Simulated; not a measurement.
# HgI4SnRb2, PBE: a self-consistent calculation at fixed positions

Program: an electronic-structure code (development build), plane waves with its own PAW datasets. The cell is a known structure type with other elements put in, at an estimated volume. It was generated, and needn't be a real material.

## Input

Lengths are in Å, energies in eV and positions fractional. Keys for the starting density, mixing and convergence are left out.

```yaml
crystal:
  lattice:
    - [-4.610197, 4.610197, 3.867075]
    - [4.610197, -4.610197, 3.867075]
    - [4.610197, 4.610197, -3.867075]
  atoms:
    - { symbol: Hg, position: [0.0, 0.0, 0.0] }
    - { symbol: I, position: [0.4297, 0.4297, 0.3422] }
    - { symbol: I, position: [0.5703, 0.9125, 0.0] }
    - { symbol: I, position: [0.0875, 0.0875, 0.6578] }
    - { symbol: I, position: [0.9125, 0.5703, 0.0] }
    - { symbol: Sn, position: [0.5, 0.5, 0.0] }
    - { symbol: Rb, position: [0.0, 0.5, 0.5] }
    - { symbol: Rb, position: [0.5, 0.0, 0.5] }
kpoints:
  mp_grid: { grid: [3, 3, 3], shift: [0.5, 0.5, 0.5] }
magnetization:
  spin_polarized: false
scf:
  occupations: { method: fermi_dirac }
  lower_state_search: "off"
hamiltonian:
  pseudopotentials: { kind: paw }
  xc: pbe
basis:
  ecutwfc: 420
```

## Result

- Free energy: -56428.5805 eV per cell, -7053.5726 eV per atom (its zero depends on the PAW datasets)
- Energy extrapolated to zero smearing: -56428.5720 eV per cell
- Valence electrons: 120
- k-points at the start of the run: 6
- Spin: not polarised

Electrons near each atom are the smooth valence density's integral over a sphere (radii in Å: Hg 1.40, I 1.40, Sn 1.40, Rb 1.40). The spheres may overlap, only waves up to 11 Å⁻¹ are summed, and the values aren't ionic charges.

| Atom | Electrons |
|---|---|
| Hg 1 | 18.67 |
| I 2 | 15.12 |
| I 3 | 15.12 |
| I 4 | 15.12 |
| I 5 | 15.12 |
| Sn 6 | 12.14 |
| Rb 7 | 7.44 |
| Rb 8 | 7.44 |

Long-wave Fourier components of the smooth valence density, as its integral over the cell times exp(-iG·r), in electrons:

| h k l | d, Å | Re | Im |
|---|---|---|---|
| 0 0 1 | 6.520 | 29.3 | 0.00 |
| 1 -1 0 | 6.520 | 29.3 | 0.00 |
| 0 1 0 | 5.926 | 4.38 | 0.00 |
| 0 1 -1 | 5.926 | 4.38 | 0.00 |
| 1 0 0 | 5.926 | 4.38 | 0.00 |
| 1 0 -1 | 5.926 | 4.38 | 0.00 |
| 1 -1 1 | 4.610 | 9.62 | 0.00 |
| 1 -1 -1 | 4.610 | 9.62 | 0.00 |
| 1 1 -1 | 3.867 | -12.9 | 0.00 |
| 0 1 1 | 3.639 | 5.75 | 34.5 |
| 0 1 -2 | 3.639 | 5.75 | 34.5 |
| 1 0 1 | 3.639 | 5.75 | 34.5 |
| 1 0 -2 | 3.639 | 5.75 | 34.5 |
| 1 -2 0 | 3.639 | 5.75 | 34.5 |

This state isn't known to be the ground state.
